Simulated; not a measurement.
# Ba2P2Ag2, r2SCAN: a self-consistent calculation at fixed positions

Program: an electronic-structure code (development build), plane waves with its own PAW datasets. The cell matches entry 7209317 of the Crystallography Open Database, at 1.004 times its volume per atom.

## Input

Lengths are in Å, energies in eV and positions fractional. Keys for the starting density, mixing and convergence are left out.

```yaml
crystal:
  lattice:
    - [2.251119, 3.899052, 0.0]
    - [-2.251119, 3.899052, 0.0]
    - [0.0, 0.0, 8.840248]
  atoms:
    - { symbol: Ba, position: [0.0, 0.0, 0.0] }
    - { symbol: Ba, position: [0.0, 0.0, 0.5] }
    - { symbol: P, position: [0.3333, 0.3334, 0.25] }
    - { symbol: P, position: [0.6666, 0.6667, 0.75] }
    - { symbol: Ag, position: [0.3333, 0.3334, 0.75] }
    - { symbol: Ag, position: [0.6666, 0.6667, 0.25] }
kpoints:
  mp_grid: { grid: [5, 5, 2], shift: [0.0, 0.0, 0.5] }
magnetization:
  spin_polarized: false
scf:
  occupations: { method: fermi_dirac, width: 0.0172 }
  lower_state_search: "off"
hamiltonian:
  pseudopotentials: { kind: paw }
  xc: r2scan
basis:
  ecutwfc: 500
```

## Result

- Free energy: -28660.4338 eV per cell, -4776.7390 eV per atom (its zero depends on the PAW datasets)
- Energy extrapolated to zero smearing: -28660.4338 eV per cell
- Valence electrons: 68
- k-points at the start of the run: 9
- Spin: not polarised

Electrons near each atom are the smooth valence density's integral over a sphere (radii in Å: Ba 1.40, P 1.39, Ag 1.40). The spheres may overlap, only waves up to 11 Å⁻¹ are summed, and the values aren't ionic charges.

| Atom | Electrons |
|---|---|
| Ba 1 | 7.37 |
| Ba 2 | 7.37 |
| P 3 | 4.49 |
| P 4 | 4.49 |
| Ag 5 | 18.16 |
| Ag 6 | 18.16 |

Long-wave Fourier components of the smooth valence density, as its integral over the cell times exp(-iG·r), in electrons:

| h k l | d, Å | Re | Im |
|---|---|---|---|
| 0 0 2 | 4.420 | -26.2 | 0.00 |
| 0 1 0 | 3.899 | -7.57 | 0.01 |
| 1 0 0 | 3.899 | -7.57 | -0.01 |
| 1 1 0 | 3.899 | -7.56 | 0.00 |
| 0 1 1 | 3.567 | 20.0 | -0.01 |
| 0 1 -1 | 3.567 | -20.0 | 0.01 |
| 1 0 1 | 3.567 | 20.0 | 0.01 |
| 1 0 -1 | 3.567 | -20.0 | -0.01 |
| 1 1 1 | 3.567 | -20.0 | 0.00 |
| 1 1 -1 | 3.567 | 20.0 | 0.00 |
| 0 1 2 | 2.924 | 20.6 | 0.00 |
| 0 1 -2 | 2.924 | 20.6 | 0.00 |
| 1 0 2 | 2.924 | 20.6 | 0.00 |
| 1 0 -2 | 2.924 | 20.6 | 0.00 |

This state isn't known to be the ground state.
